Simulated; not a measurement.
# TiS2Li, PBE: a self-consistent calculation at fixed positions

Program: an electronic-structure code (development build), plane waves with its own PAW datasets. The cell is disordered. It was generated, and needn't be a real material.

## Input

Lengths are in Å, energies in eV and positions fractional. Keys for the starting density, mixing and convergence are left out.

```yaml
crystal:
  lattice:
    - [4.009314, -0.436829, -0.100179]
    - [-0.090933, 3.75143, 1.151055]
    - [-0.977372, 0.049396, 4.046939]
  atoms:
    - { symbol: Ti, position: [0.978775, 0.57768, 0.427812] }
    - { symbol: S, position: [0.380317, 0.143223, 0.381747] }
    - { symbol: S, position: [0.401873, 0.654616, 0.975592] }
    - { symbol: Li, position: [0.72687, 0.193236, 0.97567] }
kpoints:
  mp_grid: { grid: [5, 5, 5], shift: [0.5, 0.5, 0.5] }
magnetization:
  spin_polarized: false
scf:
  occupations: { method: fermi_dirac }
  lower_state_search: "off"
hamiltonian:
  pseudopotentials: { kind: paw }
  xc: pbe
basis:
  ecutwfc: 420
```

## Result

- Free energy: -4509.4910 eV per cell, -1127.3728 eV per atom (its zero depends on the PAW datasets)
- Energy extrapolated to zero smearing: -4509.4268 eV per cell
- Valence electrons: 27
- k-points at the start of the run: 63
- Spin: not polarised

Electrons near each atom are the smooth valence density's integral over a sphere (radii in Å: Ti 1.40, S 1.32, Li 1.40). The spheres may overlap, only waves up to 11 Å⁻¹ are summed, and the values aren't ionic charges.

| Atom | Electrons |
|---|---|
| Ti 1 | 10.84 |
| S 2 | 5.52 |
| S 3 | 5.54 |
| Li 4 | 3.24 |

Long-wave Fourier components of the smooth valence density, as its integral over the cell times exp(-iG·r), in electrons:

| h k l | d, Å | Re | Im |
|---|---|---|---|
| 1 0 0 | 3.890 | 2.60 | -1.41 |
| 0 0 1 | 3.862 | -4.68 | -5.33 |
| 0 1 0 | 3.735 | -6.51 | 2.12 |
| 0 1 1 | 3.162 | 3.81 | 0.62 |
| 1 0 -1 | 3.125 | -6.87 | 3.18 |
| 1 -1 -1 | 2.806 | 6.94 | 5.79 |
| 1 -1 0 | 2.780 | -7.22 | -3.60 |
| 1 1 0 | 2.616 | -4.63 | 2.74 |
| 1 0 1 | 2.470 | -6.68 | -1.24 |
| 0 1 -1 | 2.374 | 3.20 | -3.26 |
| 1 1 1 | 2.208 | 8.72 | 1.94 |
| 1 1 -1 | 2.127 | 6.75 | -4.70 |
| 1 -1 -2 | 1.966 | -6.40 | 2.63 |
| 0 1 2 | 1.952 | -3.36 | -2.28 |

This state isn't known to be the ground state.
